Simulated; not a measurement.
# La2O2Te, r2SCAN: a self-consistent calculation at fixed positions

Program: an electronic-structure code (development build), plane waves with its own PAW datasets. The cell matches entry 1534209 of the Crystallography Open Database, at 0.971 times its volume per atom.

## Input

Lengths are in Å, energies in eV and positions fractional. Keys for the starting density, mixing and convergence are left out.

```yaml
crystal:
  lattice:
    - [0.0, 4.072928, 0.0]
    - [4.072928, 0.0, 0.0]
    - [2.036464, 2.036464, -6.476283]
  atoms:
    - { symbol: La, position: [0.346, 0.346, 0.308] }
    - { symbol: La, position: [0.654, 0.654, 0.692] }
    - { symbol: O, position: [0.75, 0.25, 0.5] }
    - { symbol: O, position: [0.25, 0.75, 0.5] }
    - { symbol: Te, position: [0.0, 0.0, 0.0] }
kpoints:
  mp_grid: { grid: [5, 5, 3], shift: [0.5, 0.5, 0.0] }
magnetization:
  spin_polarized: false
scf:
  occupations: { method: fermi_dirac }
  lower_state_search: "off"
hamiltonian:
  pseudopotentials: { kind: paw }
  xc: r2scan
basis:
  ecutwfc: 500
```

## Result

- Free energy: -20672.5794 eV per cell, -4134.5159 eV per atom (its zero depends on the PAW datasets)
- Energy extrapolated to zero smearing: -20672.5794 eV per cell
- Valence electrons: 50
- k-points at the start of the run: 24
- Spin: not polarised

Electrons near each atom are the smooth valence density's integral over a sphere (radii in Å: La 1.40, O 0.95, Te 1.40). The spheres may overlap, only waves up to 11 Å⁻¹ are summed, and the values aren't ionic charges.

| Atom | Electrons |
|---|---|
| La 1 | 8.24 |
| La 2 | 8.24 |
| O 3 | 5.74 |
| O 4 | 5.74 |
| Te 5 | 14.26 |

Long-wave Fourier components of the smooth valence density, as its integral over the cell times exp(-iG·r), in electrons:

| h k l | d, Å | Re | Im |
|---|---|---|---|
| 0 0 1 | 6.476 | -3.47 | 0.00 |
| 0 1 0 | 3.885 | 5.03 | 0.00 |
| 0 1 1 | 3.885 | 5.03 | 0.00 |
| 1 0 0 | 3.885 | 5.03 | 0.00 |
| 1 0 1 | 3.885 | 5.03 | 0.00 |
| 0 0 2 | 3.238 | 12.9 | 0.00 |
| 0 1 2 | 2.963 | 17.0 | 0.00 |
| 0 1 -1 | 2.963 | 17.0 | 0.00 |
| 1 0 2 | 2.963 | 17.0 | 0.00 |
| 1 0 -1 | 2.963 | 17.0 | 0.00 |
| 1 1 1 | 2.880 | 7.60 | 0.00 |
| 1 -1 0 | 2.880 | 7.60 | 0.00 |
| 1 1 0 | 2.631 | 14.3 | 0.00 |
| 1 1 2 | 2.631 | 14.3 | 0.00 |

This state isn't known to be the ground state.
